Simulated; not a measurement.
# FeP, CAM-B3LYP: a self-consistent calculation at fixed positions

Program: an electronic-structure code (development build), plane waves with its own PAW datasets. The cell is a known structure type with other elements put in, at an estimated volume. It was generated, and needn't be a real material.

## Input

Lengths are in Å, energies in eV and positions fractional. Keys for the starting density, mixing and convergence are left out.

```yaml
crystal:
  lattice:
    - [2.883938, 0.0, 0.0]
    - [0.0, 2.883938, 0.0]
    - [0.0, 0.0, 2.883938]
  atoms:
    - { symbol: Fe, position: [0.0, 0.0, 0.0], spin: 4.0 }
    - { symbol: P, position: [0.5, 0.5, 0.5] }
kpoints:
  mp_grid: { grid: [6, 6, 6], shift: [0, 0, 0] }
magnetization:
  spin_polarized: true
scf:
  occupations: { method: fermi_dirac, width: 0.0588 }
hamiltonian:
  pseudopotentials: { kind: paw }
  xc: cam_b3lyp
basis:
  ecutwfc: 420
```

## Result

- Free energy: -5245.4134 eV per cell, -2622.7067 eV per atom (its zero depends on the PAW datasets)
- Energy extrapolated to zero smearing: -5245.4131 eV per cell
- Valence electrons: 21
- k-points at the start of the run: 20
- Spin: collinear
- Total spin moment of the cell: about 2.3 μB

Electrons near each atom are the smooth valence density's integral over a sphere (radii in Å: Fe 1.40, P 1.39). The spheres may overlap, only waves up to 11 Å⁻¹ are summed, and the values aren't ionic charges. The spin moments are the program's own, from other spheres that don't overlap.

| Atom | Electrons | Spin moment, μB |
|---|---|---|
| Fe 1 | 15.91 | 2.73 |
| P 2 | 4.84 | -0.24 |

Long-wave Fourier components of the smooth valence density, as its integral over the cell times exp(-iG·r), in electrons:

| h k l | d, Å | Re | Im |
|---|---|---|---|
| 0 0 1 | 2.884 | 9.54 | 0.00 |
| 0 1 0 | 2.884 | 9.54 | 0.00 |
| 1 0 0 | 2.884 | 9.60 | 0.00 |
| 0 1 1 | 2.039 | 8.94 | 0.00 |
| 0 1 -1 | 2.039 | 8.95 | 0.00 |
| 1 0 1 | 2.039 | 8.94 | 0.00 |
| 1 0 -1 | 2.039 | 8.93 | 0.00 |
| 1 1 0 | 2.039 | 8.93 | 0.00 |
| 1 -1 0 | 2.039 | 8.94 | 0.00 |
| 1 1 1 | 1.665 | 6.92 | 0.00 |
| 1 1 -1 | 1.665 | 6.91 | 0.00 |
| 1 -1 1 | 1.665 | 6.92 | 0.00 |
| 1 -1 -1 | 1.665 | 6.92 | 0.00 |
| 0 0 2 | 1.442 | 5.36 | 0.00 |

This state isn't known to be the ground state.
